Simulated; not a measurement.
# K2Fe4S6, PBE: a self-consistent calculation at fixed positions

Program: an electronic-structure code (development build), plane waves with its own PAW datasets. The cell matches entry 9013453 of the Crystallography Open Database, at 1.040 times its volume per atom.

## Input

Lengths are in Å, energies in eV and positions fractional. Keys for the starting density, mixing and convergence are left out.

```yaml
crystal:
  lattice:
    - [4.579898, 5.587055, 0.0]
    - [4.579898, -5.587055, 0.0]
    - [0.0, 0.0, -5.488593]
  atoms:
    - { symbol: K, position: [0.6744, 0.3256, 0.75] }
    - { symbol: K, position: [0.3256, 0.6744, 0.25] }
    - { symbol: Fe, position: [0.8488, 0.8488, 0.0] }
    - { symbol: Fe, position: [0.1512, 0.1512, 0.5] }
    - { symbol: Fe, position: [0.1512, 0.1512, 0.0] }
    - { symbol: Fe, position: [0.8488, 0.8488, 0.5] }
    - { symbol: S, position: [0.1159, 0.8841, 0.75] }
    - { symbol: S, position: [0.8841, 0.1159, 0.25] }
    - { symbol: S, position: [0.6007, 0.8303, 0.75] }
    - { symbol: S, position: [0.3993, 0.1697, 0.25] }
    - { symbol: S, position: [0.8303, 0.6007, 0.25] }
    - { symbol: S, position: [0.1697, 0.3993, 0.75] }
kpoints:
  mp_grid: { grid: [3, 3, 4], shift: [0.5, 0.5, 0.0] }
magnetization:
  spin_polarized: false
scf:
  occupations: { method: fermi_dirac }
  lower_state_search: "off"
hamiltonian:
  pseudopotentials: { kind: paw }
  xc: pbe
basis:
  ecutwfc: 420
```

## Result

- Free energy: -26416.5704 eV per cell, -2201.3809 eV per atom (its zero depends on the PAW datasets)
- Energy extrapolated to zero smearing: -26416.4011 eV per cell
- Valence electrons: 118
- k-points at the start of the run: 12
- Spin: not polarised

Electrons near each atom are the smooth valence density's integral over a sphere (radii in Å: K 1.40, Fe 1.40, S 1.32). The spheres may overlap, only waves up to 11 Å⁻¹ are summed, and the values aren't ionic charges.

| Atom | Electrons |
|---|---|
| K 1 | 7.79 |
| K 2 | 7.79 |
| Fe 3 | 15.87 |
| Fe 4 | 15.87 |
| Fe 5 | 15.87 |
| Fe 6 | 15.87 |
| S 7 | 5.37 |
| S 8 | 5.37 |
| S 9 | 5.30 |
| S 10 | 5.30 |
| S 11 | 5.30 |
| S 12 | 5.30 |

Long-wave Fourier components of the smooth valence density, as its integral over the cell times exp(-iG·r), in electrons:

| h k l | d, Å | Re | Im |
|---|---|---|---|
| 1 0 0 | 7.084 | 31.8 | 0.00 |
| 0 1 0 | 7.084 | 31.8 | 0.00 |
| 1 -1 0 | 5.587 | 52.3 | 0.00 |
| 1 1 0 | 4.580 | -11.4 | 0.00 |
| 0 1 1 | 4.339 | 3.87 | 0.00 |
| 0 1 -1 | 4.339 | -3.87 | 0.00 |
| 1 0 1 | 4.339 | -3.87 | 0.00 |
| 1 0 -1 | 4.339 | 3.87 | 0.00 |
| 1 -1 1 | 3.915 | 2.47 | 0.00 |
| 1 -1 -1 | 3.915 | -2.47 | 0.00 |
| 2 0 0 | 3.542 | -23.5 | 0.00 |
| 0 2 0 | 3.542 | -23.5 | 0.00 |
| 1 -2 0 | 3.450 | 37.4 | 0.00 |
| 2 -1 0 | 3.450 | 37.4 | 0.00 |

This state isn't known to be the ground state.
